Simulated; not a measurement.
# C2OSF4, PBE: a self-consistent calculation at fixed positions

Program: an electronic-structure code (development build), plane waves with its own PAW datasets. The system is an isolated atom, molecule or cluster in a periodic box.

## Input

Lengths are in Å, energies in eV and positions fractional. Keys for the starting density, mixing and convergence are left out.

```yaml
crystal:
  lattice:
    - [10.786962, 0.0, 0.0]
    - [0.0, 10.075835, 0.0]
    - [0.0, 0.0, 11.578495]
  atoms:
    - { symbol: C, position: [0.455419129, 0.486034764, 0.518572947] }
    - { symbol: C, position: [0.573182999, 0.513294964, 0.441478985] }
    - { symbol: O, position: [0.457249273, 0.370397736, 0.59547238] }
    - { symbol: S, position: [0.345979358, 0.585912065, 0.517110539] }
    - { symbol: F, position: [0.654020642, 0.414467434, 0.45451123] }
    - { symbol: F, position: [0.536518971, 0.513580127, 0.322327406] }
    - { symbol: F, position: [0.625871283, 0.629602264, 0.459808869] }
    - { symbol: F, position: [0.516211269, 0.413961766, 0.677672594] }
kpoints:
  mp_grid: { grid: [1, 1, 1], shift: [0.0, 0.0, 0.0] }
magnetization:
  spin_polarized: false
scf:
  occupations: { method: gaussian, width: 0.0266 }
  lower_state_search: "off"
hamiltonian:
  pseudopotentials: { kind: paw }
  xc: pbe
basis:
  ecutwfc: 420
```

## Result

- Free energy: -5195.4824 eV per cell, -649.4353 eV per atom (its zero depends on the PAW datasets)
- Energy extrapolated to zero smearing: -5195.4824 eV per cell
- Valence electrons: 48
- k-points at the start of the run: 1
- Spin: not polarised

Electrons near each atom are the smooth valence density's integral over a sphere (radii in Å: C 1.06, O 0.95, S 1.32, F 0.96). The spheres may overlap, only waves up to 11 Å⁻¹ are summed, and the values aren't ionic charges.

| Atom | Electrons |
|---|---|
| C 1 | 4.52 |
| C 2 | 5.50 |
| O 3 | 6.21 |
| S 4 | 5.71 |
| F 5 | 6.86 |
| F 6 | 6.76 |
| F 7 | 6.87 |
| F 8 | 7.09 |

Long-wave Fourier components of the smooth valence density, as its integral over the cell times exp(-iG·r), in electrons:

| h k l | d, Å | Re | Im |
|---|---|---|---|
| 0 0 1 | 11.579 | -37.0 | -0.70 |
| 1 0 0 | 10.787 | -38.0 | 7.26 |
| 0 1 0 | 10.076 | -39.4 | -2.90 |
| 1 0 1 | 7.893 | 33.5 | -6.30 |
| 1 0 -1 | 7.893 | 22.4 | -5.38 |
| 0 1 1 | 7.601 | 36.0 | 2.46 |
| 0 1 -1 | 7.601 | 23.8 | -1.17 |
| 1 1 0 | 7.363 | 31.9 | -2.09 |
| 1 -1 0 | 7.363 | 31.0 | -9.81 |
| 1 1 1 | 6.213 | -33.7 | 2.26 |
| 1 1 -1 | 6.213 | -12.6 | 3.72 |
| 1 -1 1 | 6.213 | -20.8 | 5.31 |
| 1 -1 -1 | 6.213 | -23.7 | 7.19 |
| 0 0 2 | 5.789 | 15.3 | 1.98 |

This state isn't known to be the ground state.
